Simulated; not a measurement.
# LaAs6, r2SCAN: a self-consistent calculation at fixed positions

Program: an electronic-structure code (development build), plane waves with its own PAW datasets. The cell is a known structure type with other elements put in, then strained and with its atoms displaced. It was generated, and needn't be a real material.

## Input

Lengths are in Å, energies in eV and positions fractional. Keys for the starting density, mixing and convergence are left out.

```yaml
crystal:
  lattice:
    - [5.459596, -0.000853, -0.005905]
    - [-0.000853, 5.45869, 0.006464]
    - [-0.005905, 0.006464, 5.44983]
  atoms:
    - { symbol: La, position: [0.015207, 0.019267, 0.020617] }
    - { symbol: As, position: [0.488846, 0.503724, 0.206917] }
    - { symbol: As, position: [0.503648, 0.518291, 0.810982] }
    - { symbol: As, position: [0.177966, 0.505612, 0.528691] }
    - { symbol: As, position: [0.804973, 0.471948, 0.519906] }
    - { symbol: As, position: [0.542705, 0.213455, 0.518475] }
    - { symbol: As, position: [0.514403, 0.809006, 0.51529] }
kpoints:
  mp_grid: { grid: [4, 4, 4], shift: [0.0, 0.0, 0.0] }
magnetization:
  spin_polarized: false
scf:
  occupations: { method: methfessel_paxton, width: 0.0302 }
  lower_state_search: "off"
hamiltonian:
  pseudopotentials: { kind: paw }
  xc: r2scan
basis:
  ecutwfc: 500
```

## Result

- Free energy: -35439.3399 eV per cell, -5062.7628 eV per atom (its zero depends on the PAW datasets)
- Energy extrapolated to zero smearing: -35439.3398 eV per cell
- Valence electrons: 101
- k-points at the start of the run: 36
- Spin: not polarised

Electrons near each atom are the smooth valence density's integral over a sphere (radii in Å: La 1.40, As 1.40). The spheres may overlap, only waves up to 11 Å⁻¹ are summed, and the values aren't ionic charges.

| Atom | Electrons |
|---|---|
| La 1 | 7.99 |
| As 2 | 14.78 |
| As 3 | 15.00 |
| As 4 | 14.86 |
| As 5 | 15.40 |
| As 6 | 15.18 |
| As 7 | 14.77 |

Long-wave Fourier components of the smooth valence density, as its integral over the cell times exp(-iG·r), in electrons:

| h k l | d, Å | Re | Im |
|---|---|---|---|
| 1 0 0 | 5.460 | -34.1 | 3.85 |
| 0 1 0 | 5.459 | -36.8 | -1.49 |
| 0 0 1 | 5.450 | -36.0 | 5.29 |
| 0 1 1 | 3.861 | 13.2 | -1.04 |
| 1 0 -1 | 3.861 | 12.7 | -4.00 |
| 1 -1 0 | 3.861 | 8.53 | 3.46 |
| 1 1 0 | 3.860 | 16.9 | -1.84 |
| 1 0 1 | 3.853 | 10.6 | -6.55 |
| 0 1 -1 | 3.852 | 14.4 | 4.95 |
| 1 -1 -1 | 3.155 | 28.9 | 3.08 |
| 1 1 1 | 3.150 | 21.7 | -3.91 |
| 1 1 -1 | 3.150 | 19.9 | 0.80 |
| 1 -1 1 | 3.146 | 28.1 | -3.50 |
| 2 0 0 | 2.730 | 26.3 | -7.72 |

This state isn't known to be the ground state.
